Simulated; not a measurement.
# Cs2Sm2Hg2Se6, PBE: a self-consistent calculation at fixed positions

Program: an electronic-structure code (development build), plane waves with its own PAW datasets. The cell matches entry 4313800 of the Crystallography Open Database, at 0.981 times its volume per atom.

## Input

Lengths are in Å, energies in eV and positions fractional. Keys for the starting density, mixing and convergence are left out.

```yaml
crystal:
  lattice:
    - [4.266994, 0.0, 0.0]
    - [2.133497, -7.888334, 0.0]
    - [0.0, 0.0, -11.071887]
  atoms:
    - { symbol: Cs, position: [0.74314, 0.51372, 0.75] }
    - { symbol: Cs, position: [0.25686, 0.48628, 0.25] }
    - { symbol: Sm, position: [0.0, 0.0, 0.0] }
    - { symbol: Sm, position: [0.0, 0.0, 0.5] }
    - { symbol: Hg, position: [0.45454, 0.09092, 0.75] }
    - { symbol: Hg, position: [0.54546, 0.90908, 0.25] }
    - { symbol: Se, position: [0.37724, 0.24552, 0.95436] }
    - { symbol: Se, position: [0.62276, 0.75448, 0.45436] }
    - { symbol: Se, position: [0.62276, 0.75448, 0.04564] }
    - { symbol: Se, position: [0.37724, 0.24552, 0.54564] }
    - { symbol: Se, position: [0.06078, 0.87844, 0.75] }
    - { symbol: Se, position: [0.93922, 0.12156, 0.25] }
kpoints:
  mp_grid: { grid: [5, 3, 2], shift: [0.5, 0.0, 0.0] }
magnetization:
  spin_polarized: false
scf:
  occupations: { method: fermi_dirac }
  lower_state_search: "off"
hamiltonian:
  pseudopotentials: { kind: paw }
  xc: pbe
basis:
  ecutwfc: 420
```

## Result

- Free energy: -88277.4253 eV per cell, -7356.4521 eV per atom (its zero depends on the PAW datasets)
- Energy extrapolated to zero smearing: -88276.6240 eV per cell
- Valence electrons: 186
- k-points at the start of the run: 16
- Spin: not polarised

Electrons near each atom are the smooth valence density's integral over a sphere (radii in Å: Cs 1.40, Sm 1.40, Hg 1.40, Se 1.40). The spheres may overlap, only waves up to 11 Å⁻¹ are summed, and the values aren't ionic charges.

| Atom | Electrons |
|---|---|
| Cs 1 | 6.71 |
| Cs 2 | 6.71 |
| Sm 3 | 13.66 |
| Sm 4 | 13.66 |
| Hg 5 | 18.70 |
| Hg 6 | 18.70 |
| Se 7 | 15.07 |
| Se 8 | 15.07 |
| Se 9 | 15.07 |
| Se 10 | 15.07 |
| Se 11 | 15.09 |
| Se 12 | 15.09 |

Long-wave Fourier components of the smooth valence density, as its integral over the cell times exp(-iG·r), in electrons:

| h k l | d, Å | Re | Im |
|---|---|---|---|
| 0 1 0 | 7.888 | 68.2 | 0.00 |
| 0 1 1 | 6.425 | 14.4 | 0.00 |
| 0 1 -1 | 6.425 | -14.4 | 0.00 |
| 0 0 2 | 5.536 | -1.58 | 0.00 |
| 0 1 2 | 4.531 | -10.9 | 0.00 |
| 0 1 -2 | 4.531 | -10.9 | 0.00 |
| 1 0 0 | 4.119 | -20.7 | 0.00 |
| 1 1 0 | 4.119 | -20.7 | 0.00 |
| 0 2 0 | 3.944 | -6.57 | 0.00 |
| 1 0 1 | 3.861 | 18.7 | 0.00 |
| 1 0 -1 | 3.861 | -18.7 | 0.00 |
| 1 1 1 | 3.861 | -18.7 | 0.00 |
| 1 1 -1 | 3.861 | 18.7 | 0.00 |
| 0 2 1 | 3.716 | 3.85 | 0.00 |

This state isn't known to be the ground state.
